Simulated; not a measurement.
# Bi2Ca4S4Br4Sb4, r2SCAN: a self-consistent calculation at fixed positions

Program: an electronic-structure code (development build), plane waves with its own PAW datasets. The cell is a stack of two films. It was generated, and needn't be a real material.

## Input

Lengths are in Å, energies in eV and positions fractional. Keys for the starting density, mixing and convergence are left out.

```yaml
crystal:
  lattice:
    - [9.817344, -0.120303, 0.207411]
    - [0.563932, -4.293306, -0.060445]
    - [0.265841, 0.206098, 12.307755]
  atoms:
    - { symbol: Bi, position: [0.470158, 0.466666, 0.224691] }
    - { symbol: Ca, position: [0.298571, 0.050078, 0.069203] }
    - { symbol: Ca, position: [0.962327, 0.734612, 0.07575] }
    - { symbol: Ca, position: [0.763051, 0.309649, 0.261259] }
    - { symbol: Ca, position: [0.628655, 0.893902, 0.078444] }
    - { symbol: Bi, position: [0.069071, 0.175727, 0.281715] }
    - { symbol: S, position: [0.815717, 0.53632, 0.738648] }
    - { symbol: S, position: [0.178313, 0.034898, 0.641426] }
    - { symbol: S, position: [0.31375, 0.556697, 0.946021] }
    - { symbol: S, position: [0.664496, 0.027689, 0.438737] }
    - { symbol: Br, position: [0.505925, 0.547848, 0.590226] }
    - { symbol: Br, position: [0.46876, 0.030627, 0.799622] }
    - { symbol: Br, position: [0.002571, 0.527093, 0.500198] }
    - { symbol: Br, position: [0.977247, 0.055103, 0.892812] }
    - { symbol: Sb, position: [0.117196, 0.534878, 0.782041] }
    - { symbol: Sb, position: [0.875791, 0.043876, 0.615484] }
    - { symbol: Sb, position: [0.611613, 0.528885, 0.915833] }
    - { symbol: Sb, position: [0.369723, 0.042369, 0.485011] }
kpoints:
  mp_grid: { grid: [2, 4, 2], shift: [0.0, 0.0, 0.5] }
magnetization:
  spin_polarized: false
scf:
  occupations: { method: fermi_dirac, width: 0.0238 }
  lower_state_search: "off"
hamiltonian:
  pseudopotentials: { kind: paw }
  xc: r2scan
basis:
  ecutwfc: 500
```

## Result

- Free energy: -72901.9541 eV per cell, -4050.1086 eV per atom (its zero depends on the PAW datasets)
- Energy extrapolated to zero smearing: -72901.9380 eV per cell
- Valence electrons: 182
- k-points at the start of the run: 8
- Spin: not polarised

Electrons near each atom are the smooth valence density's integral over a sphere (radii in Å: Bi 1.40, Ca 1.40, S 1.32, Br 1.40, Sb 1.40). The spheres may overlap, only waves up to 11 Å⁻¹ are summed, and the values aren't ionic charges.

| Atom | Electrons |
|---|---|
| Bi 1 | 12.92 |
| Ca 2 | 8.49 |
| Ca 3 | 8.40 |
| Ca 4 | 8.50 |
| Ca 5 | 8.69 |
| Bi 6 | 12.83 |
| S 7 | 5.23 |
| S 8 | 5.21 |
| S 9 | 5.31 |
| S 10 | 5.13 |
| Br 11 | 6.01 |
| Br 12 | 6.04 |
| Br 13 | 6.12 |
| Br 14 | 6.18 |
| Sb 15 | 12.80 |
| Sb 16 | 12.82 |
| Sb 17 | 13.00 |
| Sb 18 | 12.74 |

Long-wave Fourier components of the smooth valence density, as its integral over the cell times exp(-iG·r), in electrons:

| h k l | d, Å | Re | Im |
|---|---|---|---|
| 0 0 1 | 12.294 | 5.43 | 2.87 |
| 1 0 0 | 9.710 | -0.95 | -0.39 |
| 1 0 1 | 7.800 | -7.75 | 13.5 |
| 1 0 -1 | 7.452 | -9.90 | -8.90 |
| 0 0 2 | 6.147 | -2.36 | -7.15 |
| 1 0 2 | 5.308 | -13.1 | -5.49 |
| 1 0 -2 | 5.087 | -19.8 | 4.31 |
| 2 0 0 | 4.855 | 21.7 | -1.29 |
| 2 0 1 | 4.590 | 1.97 | -22.7 |
| 2 0 -1 | 4.445 | -1.33 | -15.2 |
| 0 1 0 | 4.284 | 3.01 | -10.1 |
| 1 1 0 | 4.145 | 3.71 | -9.63 |
| 0 0 3 | 4.098 | -9.01 | 15.5 |
| 0 1 -1 | 4.089 | -3.47 | 22.0 |

This state isn't known to be the ground state.
